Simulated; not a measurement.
# Ti6C4Be2, PBE: a self-consistent calculation at fixed positions

Program: an electronic-structure code (development build), plane waves with its own PAW datasets. The cell is a known structure type with other elements put in, then strained and with its atoms displaced. It was generated, and needn't be a real material.

## Input

Lengths are in Å, energies in eV and positions fractional. Keys for the starting density, mixing and convergence are left out.

```yaml
crystal:
  lattice:
    - [1.464923, 2.492037, 0.094243]
    - [-1.54327, 2.537271, -0.005375]
    - [0.607372, 0.312825, 18.657467]
  atoms:
    - { symbol: Ti, position: [0.11731, 0.980052, 0.997786] }
    - { symbol: Ti, position: [0.924864, 0.053501, 0.500824] }
    - { symbol: C, position: [0.349829, 0.348291, 0.570453] }
    - { symbol: C, position: [0.584986, 0.616456, 0.073391] }
    - { symbol: C, position: [0.320613, 0.342222, 0.918296] }
    - { symbol: C, position: [0.643152, 0.676512, 0.430405] }
    - { symbol: Ti, position: [0.310436, 0.313295, 0.132683] }
    - { symbol: Ti, position: [0.672438, 0.698126, 0.634674] }
    - { symbol: Ti, position: [0.353153, 0.290623, 0.378227] }
    - { symbol: Ti, position: [0.668809, 0.642826, 0.865805] }
    - { symbol: Be, position: [0.984623, 0.018438, 0.250165] }
    - { symbol: Be, position: [0.955314, 0.935542, 0.750556] }
kpoints:
  mp_grid: { grid: [7, 7, 1], shift: [0.0, 0.0, 0.5] }
magnetization:
  spin_polarized: false
scf:
  occupations: { method: fermi_dirac }
  lower_state_search: "off"
hamiltonian:
  pseudopotentials: { kind: paw }
  xc: pbe
basis:
  ecutwfc: 420
```

## Result

- Free energy: -16189.8750 eV per cell, -1349.1563 eV per atom (its zero depends on the PAW datasets)
- Energy extrapolated to zero smearing: -16189.7676 eV per cell
- Valence electrons: 92
- k-points at the start of the run: 25
- Spin: not polarised

Electrons near each atom are the smooth valence density's integral over a sphere (radii in Å: Ti 1.40, C 1.06, Be 1.31). The spheres may overlap, only waves up to 11 Å⁻¹ are summed, and the values aren't ionic charges.

| Atom | Electrons |
|---|---|
| Ti 1 | 11.58 |
| Ti 2 | 11.86 |
| C 3 | 4.08 |
| C 4 | 4.14 |
| C 5 | 4.15 |
| C 6 | 4.21 |
| Ti 7 | 11.60 |
| Ti 8 | 11.37 |
| Ti 9 | 11.73 |
| Ti 10 | 11.75 |
| Be 11 | 1.49 |
| Be 12 | 1.61 |

Long-wave Fourier components of the smooth valence density, as its integral over the cell times exp(-iG·r), in electrons:

| h k l | d, Å | Re | Im |
|---|---|---|---|
| 0 0 1 | 18.618 | -0.72 | 1.17 |
| 0 0 2 | 9.309 | 24.8 | 0.47 |
| 0 0 3 | 6.206 | -2.45 | -1.47 |
| 0 0 4 | 4.654 | -19.6 | 2.81 |
| 0 0 5 | 3.724 | 1.07 | -2.17 |
| 0 0 6 | 3.103 | 10.8 | -0.64 |
| 0 0 7 | 2.660 | 2.16 | 3.39 |
| 0 1 0 | 2.615 | -1.77 | -2.43 |
| 0 1 -1 | 2.603 | 12.2 | 3.80 |
| 0 1 1 | 2.575 | -16.0 | 0.90 |
| 1 0 1 | 2.543 | -13.4 | -7.79 |
| 0 1 -2 | 2.543 | 8.60 | -1.84 |
| 1 0 0 | 2.541 | -6.21 | -1.95 |
| 1 1 0 | 2.513 | -4.86 | -3.71 |

This state isn't known to be the ground state.
